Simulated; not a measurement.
# H2Ni4, a composed functional +U: a self-consistent calculation at fixed positions

Program: an electronic-structure code (development build), plane waves with its own PAW datasets. The cell is a crystal's, with a point defect. It was generated, and needn't be a real material.

## Input

Lengths are in Å, energies in eV and positions fractional. Keys for the starting density, mixing and convergence are left out.

```yaml
crystal:
  lattice:
    - [3.866407, 2.328312, 0.141436]
    - [-1.329914, 2.399518, -0.069286]
    - [2.769895, -0.066857, 4.337023]
  atoms:
    - { symbol: H, position: [0.013742, 0.678448, 0.238872] }
    - { symbol: Ni, position: [0.5444, 0.156358, 0.269374] }
    - { symbol: Ni, position: [0.449003, 0.920604, 0.785327] }
    - { symbol: Ni, position: [0.963632, 0.383608, 0.772106] }
    - { symbol: H, position: [0.51787, 0.458156, 0.004076] }
    - { symbol: Ni, position: [0.021468, 0.007295, 0.01339] }
kpoints:
  mp_grid: { grid: [5, 7, 4], shift: [0.0, 0.0, 0.5] }
magnetization:
  spin_polarized: false
scf:
  occupations: { method: fermi_dirac }
  lower_state_search: "off"
hamiltonian:
  pseudopotentials: { kind: paw }
  xc: { exchange: rpw86, correlation: pbe }
  hubbard:
    projectors: all-electron-ortho-atomic
    sites: [{ species: Ni, l: d, u_eff: 4.35 }]
basis:
  ecutwfc: 420
```

## Result

- Free energy: -23482.2640 eV per cell, -3913.7107 eV per atom (its zero depends on the PAW datasets)
- Energy extrapolated to zero smearing: -23482.2071 eV per cell
- Valence electrons: 74
- k-points at the start of the run: 70
- Spin: not polarised

Electrons near each atom are the smooth valence density's integral over a sphere (radii in Å: H 0.66, Ni 1.38). The spheres may overlap, only waves up to 11 Å⁻¹ are summed, and the values aren't ionic charges.

| Atom | Electrons |
|---|---|
| H 1 | 0.63 |
| Ni 2 | 18.33 |
| Ni 3 | 19.66 |
| Ni 4 | 18.85 |
| H 5 | 0.66 |
| Ni 6 | 21.56 |

Eigenvalues of the Hubbard occupation matrices (for one spin):

- Ni 2 3d: 0.77 0.91 0.93 0.94 0.96
- Ni 3 3d: 0.77 0.90 0.93 0.95 0.96
- Ni 4 3d: 0.82 0.85 0.94 0.95 0.97
- Ni 6 3d: 0.73 0.85 0.95 0.96 0.97

Long-wave Fourier components of the smooth valence density, as its integral over the cell times exp(-iG·r), in electrons:

| h k l | d, Å | Re | Im |
|---|---|---|---|
| 0 0 1 | 4.221 | 19.9 | 13.0 |
| 1 0 1 | 4.084 | 20.4 | 10.2 |
| 1 0 0 | 3.872 | 0.82 | 0.82 |
| 0 1 -1 | 2.647 | 20.1 | 7.11 |
| 0 1 0 | 2.565 | 20.4 | -13.1 |
| 1 0 2 | 2.458 | 21.1 | -10.5 |
| 1 1 0 | 2.381 | -6.61 | -8.74 |
| 1 0 -1 | 2.321 | 7.65 | -12.6 |
| 1 -1 1 | 2.301 | -6.47 | -12.4 |
| 2 0 1 | 2.252 | -4.32 | 7.95 |
| 0 0 2 | 2.111 | -20.4 | 8.58 |
| 1 -1 2 | 2.090 | 37.5 | -11.8 |
| 1 1 -1 | 2.085 | -18.3 | 4.86 |
| 1 1 1 | 2.063 | 35.8 | -16.9 |

This state isn't known to be the ground state.
